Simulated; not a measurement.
# RbNbO3, PBE with spin-orbit coupling: a self-consistent calculation at fixed positions

Program: an electronic-structure code (development build), plane waves with its own PAW datasets. The cell is strained, with displaced atoms. It was generated, and needn't be a real material.

## Input

Lengths are in Å, energies in eV and positions fractional. Keys for the starting density, mixing and convergence are left out.

```yaml
crystal:
  lattice:
    - [-4.036371, 0.029311, 0.010128]
    - [0.013939, -2.953012, 2.994334]
    - [-0.028817, 2.912839, 2.954446]
  atoms:
    - { symbol: Rb, position: [0.000534, 0.997181, 0.995239] }
    - { symbol: Nb, position: [0.496729, 0.515972, 0.5275], spin: 1, spin_axis: [-0.00695, 0.70206, 0.71209] }
    - { symbol: O, position: [0.006279, 0.454005, 0.456822] }
    - { symbol: O, position: [0.509509, 0.954118, 0.481017] }
    - { symbol: O, position: [0.494348, 0.474308, 0.969585] }
kpoints:
  mp_grid: { grid: [5, 4, 4], shift: [0.5, 0.0, 0.0] }
magnetization:
  noncollinear: true
  spin_orbit: true
scf:
  occupations: { method: fermi_dirac }
hamiltonian:
  pseudopotentials: { kind: paw_fr }
  xc: pbe
basis:
  ecutwfc: 420
```

## Result

- Free energy: -9528.2060 eV per cell, -1905.6412 eV per atom (its zero depends on the PAW datasets)
- Energy extrapolated to zero smearing: -9528.2060 eV per cell
- Valence electrons: 40
- k-points at the start of the run: 80
- Spin: spinor wavefunctions, with every site's spin moment under 0.01 μB

Electrons near each atom are the smooth valence density's integral over a sphere (radii in Å: Rb 1.40, Nb 1.40, O 0.95). The spheres may overlap, only waves up to 11 Å⁻¹ are summed, and the values aren't ionic charges.

| Atom | Electrons |
|---|---|
| Rb 1 | 7.56 |
| Nb 2 | 11.97 |
| O 3 | 5.70 |
| O 4 | 5.72 |
| O 5 | 5.74 |

Long-wave Fourier components of the smooth valence density, as the integral over the cell of the density times exp(-iG·r), in electrons:

| h k l | d, Å | Re | Im |
|---|---|---|---|
| 0 1 0 | 4.205 | -8.06 | 0.18 |
| 0 0 1 | 4.148 | -7.87 | 0.67 |
| 1 0 0 | 4.036 | -7.97 | -0.28 |
| 0 1 1 | 2.974 | 5.94 | -2.61 |
| 0 1 -1 | 2.933 | 6.11 | -0.12 |
| 1 -1 0 | 2.922 | 6.44 | 3.15 |
| 1 0 1 | 2.913 | 6.13 | -2.66 |
| 1 1 0 | 2.902 | 6.10 | -1.73 |
| 1 0 -1 | 2.873 | 5.93 | 2.39 |
| 1 1 1 | 2.400 | 8.29 | 6.06 |
| 1 -1 1 | 2.389 | 8.98 | -0.54 |
| 1 -1 -1 | 2.388 | 8.05 | -6.67 |
| 1 1 -1 | 2.356 | 8.95 | -0.16 |
| 0 2 0 | 2.103 | 14.6 | 3.88 |

This state isn't known to be the ground state.
